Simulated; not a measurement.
# Pd3Pr3Pb3, PBE: a self-consistent calculation at fixed positions

Program: an electronic-structure code (development build), plane waves with its own PAW datasets. The cell is a known structure type with other elements put in, at an estimated volume. It was generated, and needn't be a real material.

## Input

Lengths are in Å, energies in eV and positions fractional. Keys for the starting density, mixing and convergence are left out.

```yaml
crystal:
  lattice:
    - [8.10639618, 0.0, 0.0]
    - [-4.05319809, 7.02034521, 0.0]
    - [0.0, 0.0, 4.01238191]
  atoms:
    - { symbol: Pd, position: [0.3333, 0.6667, 0.0] }
    - { symbol: Pd, position: [0.6667, 0.3333, 0.0] }
    - { symbol: Pr, position: [0.605, 0.0, 0.5] }
    - { symbol: Pr, position: [0.395, 0.395, 0.5] }
    - { symbol: Pr, position: [0.0, 0.605, 0.5] }
    - { symbol: Pb, position: [0.26, 0.0, 0.0] }
    - { symbol: Pb, position: [0.74, 0.74, 0.0] }
    - { symbol: Pb, position: [0.0, 0.26, 0.0] }
    - { symbol: Pd, position: [0.0, 0.0, 0.5] }
kpoints:
  mp_grid: { grid: [3, 3, 5], shift: [0.0, 0.0, 0.5] }
magnetization:
  spin_polarized: true
scf:
  occupations: { method: fermi_dirac }
hamiltonian:
  pseudopotentials: { kind: paw }
  xc: pbe
basis:
  ecutwfc: 420
```

## Result

- Free energy: -77447.7286 eV per cell, -8605.3032 eV per atom (its zero depends on the PAW datasets)
- Energy extrapolated to zero smearing: -77447.4106 eV per cell
- Valence electrons: 135
- k-points at the start of the run: 23 (the crystal's symmetry wasn't imposed)
- Spin: collinear
- Total spin moment of the cell: about 2.3 μB

Electrons near each atom are the smooth valence density's integral over a sphere (radii in Å: Pd 1.40, Pr 1.40, Pb 1.40). The spheres may overlap, only waves up to 11 Å⁻¹ are summed, and the values aren't ionic charges. The spin moments are the program's own, from other spheres that don't overlap.

| Atom | Electrons | Spin moment, μB |
|---|---|---|
| Pd 1 | 17.22 | -0.01 |
| Pd 2 | 17.22 | -0.01 |
| Pr 3 | 10.40 | 2.19 |
| Pr 4 | 10.40 | -2.20 |
| Pr 5 | 10.40 | 2.19 |
| Pb 6 | 12.12 | 0.00 |
| Pb 7 | 12.12 | 0.00 |
| Pb 8 | 12.12 | 0.00 |
| Pd 9 | 17.30 | 0.01 |

Long-wave Fourier components of the smooth valence density, as its integral over the cell times exp(-iG·r), in electrons:

| h k l | d, Å | Re | Im |
|---|---|---|---|
| 0 1 0 | 7.020 | 4.45 | 0.00 |
| 1 0 0 | 7.020 | 4.45 | 0.00 |
| 1 -1 0 | 7.020 | 4.43 | 0.00 |
| 1 1 0 | 4.053 | 20.9 | -3.23 |
| 1 -2 0 | 4.053 | 20.9 | -3.23 |
| 2 -1 0 | 4.053 | 20.9 | 3.23 |
| 0 0 1 | 4.012 | 19.5 | 0.00 |
| 0 2 0 | 3.510 | 1.58 | 0.00 |
| 2 0 0 | 3.510 | 1.58 | 0.00 |
| 2 -2 0 | 3.510 | 1.61 | 0.00 |
| 0 1 1 | 3.484 | -14.5 | 0.00 |
| 0 1 -1 | 3.484 | -14.5 | 0.00 |
| 1 0 1 | 3.484 | -14.5 | 0.00 |
| 1 0 -1 | 3.484 | -14.5 | 0.00 |

This state isn't known to be the ground state. An open f shell has many self-consistent states, and a run often ends in a higher one.
